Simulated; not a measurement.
# Se2, a composed functional: a self-consistent calculation at fixed positions

Program: an electronic-structure code (development build), plane waves with its own PAW datasets. The system is an isolated atom, molecule or cluster in a periodic box.

## Input

Lengths are in Å, energies in eV and positions fractional. Keys for the starting density, mixing and convergence are left out.

```yaml
crystal:
  lattice:
    - [11.519473, 0.0, 0.0]
    - [0.0, 9.743405, 0.0]
    - [0.0, 0.0, 12.225701]
  atoms:
    - { symbol: Se, position: [0.843302, 0.359847, 0.017359] }
    - { symbol: Se, position: [0.869247, 0.323453, 0.190929] }
kpoints:
  mp_grid: { grid: [1, 1, 1], shift: [0.0, 0.0, 0.0] }
magnetization:
  spin_polarized: false
scf:
  occupations: { method: fermi_dirac }
  lower_state_search: "off"
hamiltonian:
  pseudopotentials: { kind: paw }
  xc: { exchange: r2scan, correlation: pbe }
basis:
  ecutwfc: 500
```

## Result

- Free energy: -10953.3926 eV per cell, -5476.6963 eV per atom (its zero depends on the PAW datasets)
- Energy extrapolated to zero smearing: -10953.2540 eV per cell
- Valence electrons: 32
- k-points at the start of the run: 1
- Spin: not polarised

Electrons near each atom are the smooth valence density's integral over a sphere (radii in Å: Se 1.40). The spheres may overlap, only waves up to 11 Å⁻¹ are summed, and the values aren't ionic charges.

| Atom | Electrons |
|---|---|
| Se 1 | 14.93 |
| Se 2 | 14.93 |

Long-wave Fourier components of the smooth valence density, as its integral over the cell times exp(-iG·r), in electrons:

| h k l | d, Å | Re | Im |
|---|---|---|---|
| 0 0 1 | 12.226 | 21.1 | -16.2 |
| 1 0 0 | 11.520 | 19.1 | 24.2 |
| 0 1 0 | 9.743 | -16.5 | -25.5 |
| 1 0 1 | 8.384 | 23.7 | 6.02 |
| 1 0 -1 | 8.384 | 0.36 | 27.0 |
| 0 1 1 | 7.620 | -25.5 | -9.04 |
| 0 1 -1 | 7.620 | 1.85 | -23.5 |
| 1 1 0 | 7.439 | 9.52 | -28.0 |
| 1 -1 0 | 7.439 | -28.9 | 2.67 |
| 1 1 1 | 6.355 | -8.09 | -23.9 |
| 1 1 -1 | 6.355 | 20.1 | -13.5 |
| 1 -1 1 | 6.355 | -15.7 | 14.5 |
| 1 -1 -1 | 6.355 | -22.9 | -14.5 |
| 0 0 2 | 6.113 | 3.46 | -12.9 |

This state isn't known to be the ground state.
